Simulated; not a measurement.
# N4Al8C3, a composed functional: a self-consistent calculation at fixed positions

Program: an electronic-structure code (development build), plane waves with its own PAW datasets. The cell is a known structure type with other elements put in, at an estimated volume, with no exact symmetry. It was generated, and needn't be a real material.

## Input

Lengths are in Å, energies in eV and positions fractional. Keys for the starting density, mixing and convergence are left out.

```yaml
crystal:
  lattice:
    - [3.21763591, -0.00028761, -0.0009749]
    - [-1.60906738, 2.78604478, 0.00037786]
    - [-0.00540508, -1.85798865, 18.38897018]
  atoms:
    - { symbol: "N", position: [0.110665, 0.156122, 0.306494] }
    - { symbol: "N", position: [0.858232, 0.827018, 0.69965] }
    - { symbol: Al, position: [0.210975, 0.378781, 0.454931] }
    - { symbol: Al, position: [0.858655, 0.727902, 0.53977] }
    - { symbol: "N", position: [0.751406, 0.433569, 0.155841] }
    - { symbol: "N", position: [0.233628, 0.528994, 0.829325] }
    - { symbol: Al, position: [0.756165, 0.516823, 0.331001] }
    - { symbol: Al, position: [0.277558, 0.382452, 0.67257] }
    - { symbol: C, position: [0.809254, 0.67641, 0.427391] }
    - { symbol: C, position: [0.169373, 0.409402, 0.568637] }
    - { symbol: Al, position: [0.716419, 0.378172, 0.064641] }
    - { symbol: Al, position: [0.312495, 0.613987, 0.941637] }
    - { symbol: Al, position: [0.041227, 0.164619, 0.186136] }
    - { symbol: Al, position: [0.027771, 0.912268, 0.808844] }
    - { symbol: C, position: [0.979225, 0.028528, 0.993185] }
kpoints:
  mp_grid: { grid: [6, 6, 1], shift: [0.0, 0.0, 0.5] }
magnetization:
  spin_polarized: false
scf:
  occupations: { method: fermi_dirac, width: 0.1468 }
  lower_state_search: "off"
hamiltonian:
  pseudopotentials: { kind: paw }
  xc:
    exchange: { pbe: { weight: 1.0, kappa: 0.769, mu: 0.2519 } }
    correlation: pbe
basis:
  ecutwfc: 420
```

## Result

- Free energy: -6639.1008 eV per cell, -442.6067 eV per atom (its zero depends on the PAW datasets)
- Energy extrapolated to zero smearing: -6639.0200 eV per cell
- Valence electrons: 56
- k-points at the start of the run: 20
- Spin: not polarised

Electrons near each atom are the smooth valence density's integral over a sphere (radii in Å: N 1.02, Al 1.40, C 1.06). The spheres may overlap, only waves up to 11 Å⁻¹ are summed, and the values aren't ionic charges.

| Atom | Electrons |
|---|---|
| N 1 | 5.02 |
| N 2 | 5.15 |
| Al 3 | 3.54 |
| Al 4 | 3.48 |
| N 5 | 5.25 |
| N 6 | 5.13 |
| Al 7 | 3.56 |
| Al 8 | 3.62 |
| C 9 | 4.32 |
| C 10 | 4.17 |
| Al 11 | 3.08 |
| Al 12 | 2.65 |
| Al 13 | 3.07 |
| Al 14 | 3.49 |
| C 15 | 3.90 |

Long-wave Fourier components of the smooth valence density, as its integral over the cell times exp(-iG·r), in electrons:

| h k l | d, Å | Re | Im |
|---|---|---|---|
| 0 0 1 | 18.389 | -2.22 | 0.27 |
| 0 0 2 | 9.194 | -1.71 | 0.31 |
| 0 0 3 | 6.130 | -0.17 | -1.93 |
| 0 0 4 | 4.597 | -0.49 | -0.45 |
| 0 0 5 | 3.678 | 1.27 | 2.57 |
| 0 0 6 | 3.065 | 8.75 | 2.04 |
| 1 -1 0 | 2.783 | 9.03 | 1.74 |
| 1 0 0 | 2.783 | 10.2 | 0.89 |
| 0 1 -1 | 2.782 | 7.09 | -1.18 |
| 1 -1 1 | 2.772 | -9.38 | 0.19 |
| 1 0 -1 | 2.772 | -4.79 | 0.27 |
| 0 1 0 | 2.772 | -4.76 | -0.28 |
| 1 -1 -1 | 2.732 | 2.39 | -0.22 |
| 0 1 -2 | 2.731 | 1.25 | -0.82 |

This state isn't known to be the ground state.
